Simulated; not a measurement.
# Ba2Zn2P2F2, r2SCAN: a self-consistent calculation at fixed positions

Program: an electronic-structure code (development build), plane waves with its own PAW datasets. The cell is disordered. It was generated, and needn't be a real material.

## Input

Lengths are in Å, energies in eV and positions fractional. Keys for the starting density, mixing and convergence are left out.

```yaml
crystal:
  lattice:
    - [5.558706, -0.358651, 0.203653]
    - [-0.046716, 5.794853, -0.639917]
    - [-0.431467, 0.343362, 5.277921]
  atoms:
    - { symbol: Ba, position: [0.258436, 0.582481, 0.463013] }
    - { symbol: Ba, position: [0.984503, 0.047948, 0.101489] }
    - { symbol: Zn, position: [0.878089, 0.531502, 0.887426] }
    - { symbol: Zn, position: [0.448808, 0.355602, 0.960509] }
    - { symbol: P, position: [0.79873, 0.831705, 0.581171] }
    - { symbol: P, position: [0.644183, 0.241567, 0.565006] }
    - { symbol: F, position: [0.405577, 0.961147, 0.872322] }
    - { symbol: F, position: [0.551697, 0.954289, 0.323588] }
kpoints:
  mp_grid: { grid: [3, 3, 4], shift: [0.5, 0.5, 0.0] }
magnetization:
  spin_polarized: false
scf:
  occupations: { method: cold, width: 0.0703 }
  lower_state_search: "off"
hamiltonian:
  pseudopotentials: { kind: paw }
  xc: r2scan
total_charge: 1
basis:
  ecutwfc: 500
```

## Result

- Free energy: -21727.1383 eV per cell, -2715.8923 eV per atom (its zero depends on the PAW datasets)
- Energy extrapolated to zero smearing: -21727.1388 eV per cell
- Valence electrons: 67
- k-points at the start of the run: 19
- Spin: not polarised

Electrons near each atom are the smooth valence density's integral over a sphere (radii in Å: Ba 1.40, Zn 1.40, P 1.39, F 0.96). The spheres may overlap, only waves up to 11 Å⁻¹ are summed, and the values aren't ionic charges.

| Atom | Electrons |
|---|---|
| Ba 1 | 7.36 |
| Ba 2 | 7.37 |
| Zn 3 | 11.19 |
| Zn 4 | 11.06 |
| P 5 | 4.33 |
| P 6 | 4.25 |
| F 7 | 6.65 |
| F 8 | 6.70 |

Long-wave Fourier components of the smooth valence density, as its integral over the cell times exp(-iG·r), in electrons:

| h k l | d, Å | Re | Im |
|---|---|---|---|
| 0 1 0 | 5.807 | -1.66 | -1.79 |
| 1 0 0 | 5.550 | -8.70 | 2.63 |
| 0 0 1 | 5.294 | 12.3 | 6.06 |
| 1 -1 0 | 4.179 | -5.26 | -6.21 |
| 0 1 -1 | 4.009 | -4.89 | 0.68 |
| 1 0 -1 | 3.935 | 2.81 | -0.66 |
| 1 1 0 | 3.864 | -7.11 | 6.33 |
| 0 1 1 | 3.822 | -3.75 | -18.0 |
| 1 0 1 | 3.734 | -1.81 | 0.49 |
| 1 -1 -1 | 3.288 | -6.36 | -11.6 |
| 1 -1 1 | 3.272 | 18.1 | -16.9 |
| 1 1 -1 | 3.228 | -5.63 | -0.36 |
| 1 1 1 | 3.024 | 1.09 | -8.49 |
| 0 2 0 | 2.903 | 16.8 | 7.20 |

This state isn't known to be the ground state.
